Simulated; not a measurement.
# Re2O4, PBEsol +U with spin-orbit coupling: a self-consistent calculation at fixed positions

Program: an electronic-structure code (development build), plane waves with its own PAW datasets. The cell is a known structure type with other elements put in, at an estimated volume. It was generated, and needn't be a real material.

## Input

Lengths are in Å, energies in eV and positions fractional. Keys for the starting density, mixing and convergence are left out.

```yaml
crystal:
  lattice:
    - [4.59978774, 0.0, 0.0]
    - [0.0, 4.59978774, 0.0]
    - [0.0, 0.0, 3.02367818]
  atoms:
    - { symbol: Re, position: [0.0, 0.0, 0.0] }
    - { symbol: Re, position: [0.5, 0.5, 0.5] }
    - { symbol: O, position: [0.304, 0.304, 0.0] }
    - { symbol: O, position: [0.696, 0.696, 0.0] }
    - { symbol: O, position: [0.804, 0.196, 0.5] }
    - { symbol: O, position: [0.196, 0.804, 0.5] }
kpoints:
  mp_grid: { grid: [4, 4, 6], shift: [0.5, 0.5, 0.5] }
magnetization:
  noncollinear: true
  spin_orbit: true
scf:
  occupations: { method: fermi_dirac }
hamiltonian:
  pseudopotentials: { kind: paw_fr }
  xc: pbesol
  hubbard:
    projectors: all-electron-ortho-atomic
    sites: [{ species: Re, l: d, u_eff: 3.96 }]
basis:
  ecutwfc: 420
```

## Result

- Free energy: -23759.8846 eV per cell, -3959.9808 eV per atom (its zero depends on the PAW datasets)
- Energy extrapolated to zero smearing: -23759.8362 eV per cell
- Valence electrons: 54
- k-points at the start of the run: 9
- Spin: spinor wavefunctions, with every site's spin moment under 0.01 μB

Electrons near each atom are the smooth valence density's integral over a sphere (radii in Å: Re 1.40, O 0.95). The spheres may overlap, only waves up to 11 Å⁻¹ are summed, and the values aren't ionic charges.

| Atom | Electrons |
|---|---|
| Re 1 | 14.39 |
| Re 2 | 14.39 |
| O 3 | 5.85 |
| O 4 | 5.85 |
| O 5 | 5.85 |
| O 6 | 5.85 |

Eigenvalues of the Hubbard occupation matrices (spin and orbital together):

- Re 1 5d: 0.24 0.24 0.34 0.34 0.36 0.36 0.69 0.69 0.94 0.94
- Re 2 5d: 0.24 0.24 0.34 0.34 0.36 0.36 0.69 0.69 0.94 0.94

Long-wave Fourier components of the smooth valence density, as its integral over the cell times exp(-iG·r), in electrons:

| h k l | d, Å | Re | Im |
|---|---|---|---|
| 1 1 0 | 3.252 | 19.5 | 0.00 |
| 1 -1 0 | 3.252 | 19.5 | 0.00 |
| 0 1 1 | 2.527 | 8.14 | 0.00 |
| 0 1 -1 | 2.527 | 8.14 | 0.00 |
| 1 0 1 | 2.527 | 8.14 | 0.00 |
| 1 0 -1 | 2.527 | 8.14 | 0.00 |
| 0 2 0 | 2.300 | 0.64 | 0.00 |
| 2 0 0 | 2.300 | 0.64 | 0.00 |
| 1 1 1 | 2.215 | -12.1 | 0.00 |
| 1 1 -1 | 2.215 | -12.1 | 0.00 |
| 1 -1 1 | 2.215 | 12.1 | 0.00 |
| 1 -1 -1 | 2.215 | 12.1 | 0.00 |
| 1 2 0 | 2.057 | 7.52 | 0.00 |
| 1 -2 0 | 2.057 | -7.52 | 0.00 |

A later search on this cell and these settings reached a lower state, so the state above isn't the ground state.
